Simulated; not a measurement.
# Ba2Pd2Rh2, a composed functional: a self-consistent calculation at fixed positions

Program: an electronic-structure code (development build), plane waves with its own PAW datasets. The cell is a known structure type with other elements put in, then strained and with its atoms displaced. It was generated, and needn't be a real material.

## Input

Lengths are in Å, energies in eV and positions fractional. Keys for the starting density, mixing and convergence are left out.

```yaml
crystal:
  lattice:
    - [2.187266, 3.887964, -0.102562]
    - [-2.330694, 3.970772, -0.118764]
    - [0.031775, -0.250592, 8.744749]
  atoms:
    - { symbol: Ba, position: [0.996485, 0.021976, 0.993403] }
    - { symbol: Ba, position: [0.967384, 0.972552, 0.511882] }
    - { symbol: Pd, position: [0.384853, 0.327046, 0.205944] }
    - { symbol: Pd, position: [0.623023, 0.743229, 0.72326] }
    - { symbol: Rh, position: [0.284226, 0.332016, 0.75595] }
    - { symbol: Rh, position: [0.688006, 0.65376, 0.241465] }
kpoints:
  mp_grid: { grid: [5, 5, 2], shift: [0.5, 0.0, 0.5] }
magnetization:
  spin_polarized: false
scf:
  occupations: { method: fermi_dirac }
  lower_state_search: "off"
hamiltonian:
  pseudopotentials: { kind: paw }
  xc: { exchange: r2scan, correlation: pbe }
basis:
  ecutwfc: 500
```

## Result

- Free energy: -38727.3342 eV per cell, -6454.5557 eV per atom (its zero depends on the PAW datasets)
- Energy extrapolated to zero smearing: -38727.2237 eV per cell
- Valence electrons: 90
- k-points at the start of the run: 25
- Spin: not polarised

Electrons near each atom are the smooth valence density's integral over a sphere (radii in Å: Ba 1.40, Pd 1.40, Rh 1.40). The spheres may overlap, only waves up to 11 Å⁻¹ are summed, and the values aren't ionic charges.

| Atom | Electrons |
|---|---|
| Ba 1 | 7.41 |
| Ba 2 | 7.39 |
| Pd 3 | 17.31 |
| Pd 4 | 17.42 |
| Rh 5 | 16.27 |
| Rh 6 | 16.15 |

Long-wave Fourier components of the smooth valence density, as its integral over the cell times exp(-iG·r), in electrons:

| h k l | d, Å | Re | Im |
|---|---|---|---|
| 0 0 1 | 8.734 | 3.30 | 1.41 |
| 0 0 2 | 4.367 | -41.8 | -13.3 |
| 0 1 0 | 3.977 | -10.7 | 1.12 |
| 1 1 0 | 3.923 | -19.5 | 2.20 |
| 1 0 0 | 3.854 | -17.9 | 0.95 |
| 0 1 -1 | 3.666 | 1.38 | -13.7 |
| 1 1 -1 | 3.656 | -3.29 | 10.4 |
| 0 1 1 | 3.574 | -5.68 | 0.15 |
| 1 0 -1 | 3.556 | -7.07 | -7.30 |
| 1 1 1 | 3.505 | 3.71 | -4.83 |
| 1 0 1 | 3.496 | 4.28 | -1.79 |
| 1 1 -2 | 3.004 | 28.2 | -2.65 |
| 0 1 -2 | 2.991 | 22.8 | -4.62 |
| 1 0 -2 | 2.923 | 27.0 | -7.07 |

This state isn't known to be the ground state.
